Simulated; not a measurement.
# BaMn2O3, r2SCAN: a self-consistent calculation at fixed positions

Program: an electronic-structure code (development build), plane waves with its own PAW datasets. The cell matches entry 2002227 of the Crystallography Open Database, at 0.963 times its volume per atom.

## Input

Lengths are in Å, energies in eV and positions fractional. Keys for the starting density, mixing and convergence are left out.

```yaml
crystal:
  lattice:
    - [-5.41480278, 2.16503239, 1.75375029]
    - [5.41480278, -2.16503239, 1.75375029]
    - [5.41480278, 2.16503239, -1.75375029]
  atoms:
    - { symbol: Ba, position: [0.5, 0.5, 0.0] }
    - { symbol: Mn, position: [0.5, 0.1883, 0.6883] }
    - { symbol: Mn, position: [0.5, 0.8117, 0.3117] }
    - { symbol: O, position: [0.0, 0.203, 0.203] }
    - { symbol: O, position: [0.0, 0.797, 0.797] }
    - { symbol: O, position: [0.5, 0.0, 0.5] }
kpoints:
  mp_grid: { grid: [7, 5, 5], shift: [0.0, 0.0, 0.5] }
magnetization:
  spin_polarized: true
scf:
  occupations: { method: fermi_dirac, width: 0.0323 }
hamiltonian:
  pseudopotentials: { kind: paw }
  xc: r2scan
basis:
  ecutwfc: 500
```

## Result

- Free energy: -15483.7087 eV per cell, -2580.6181 eV per atom (its zero depends on the PAW datasets)
- Energy extrapolated to zero smearing: -15483.7087 eV per cell
- Valence electrons: 58
- k-points at the start of the run: 88 (the crystal's symmetry wasn't imposed)
- Spin: collinear
- Total spin moment of the cell: about 0.0 μB

Electrons near each atom are the smooth valence density's integral over a sphere (radii in Å: Ba 1.40, Mn 1.40, O 0.95). The spheres may overlap, only waves up to 11 Å⁻¹ are summed, and the values aren't ionic charges. The spin moments are the program's own, from other spheres that don't overlap.

| Atom | Electrons | Spin moment, μB |
|---|---|---|
| Ba 1 | 7.43 | 0.00 |
| Mn 2 | 14.38 | 3.94 |
| Mn 3 | 14.38 | -3.94 |
| O 4 | 5.73 | -0.03 |
| O 5 | 5.73 | 0.03 |
| O 6 | 5.71 | 0.00 |

Long-wave Fourier components of the smooth valence density, as its integral over the cell times exp(-iG·r), in electrons:

| h k l | d, Å | Re | Im |
|---|---|---|---|
| 1 -1 -1 | 5.415 | -15.4 | 0.00 |
| 0 0 1 | 4.021 | -5.94 | 0.00 |
| 1 -1 0 | 4.021 | -5.94 | 0.00 |
| 0 1 0 | 3.337 | 11.9 | 0.00 |
| 1 0 -1 | 3.337 | 11.9 | 0.00 |
| 1 -1 -2 | 2.773 | 9.99 | 0.00 |
| 2 -2 -1 | 2.773 | 9.99 | 0.00 |
| 0 1 -1 | 2.725 | -18.1 | 0.00 |
| 1 0 0 | 2.725 | -18.1 | 0.00 |
| 2 -2 -2 | 2.707 | 10.7 | 0.00 |
| 1 -2 -1 | 2.516 | -21.5 | 0.00 |
| 2 -1 -2 | 2.516 | -21.5 | 0.00 |
| 0 1 1 | 2.434 | 0.54 | 0.00 |
| 1 0 -2 | 2.434 | 0.54 | 0.00 |

This state isn't known to be the ground state.
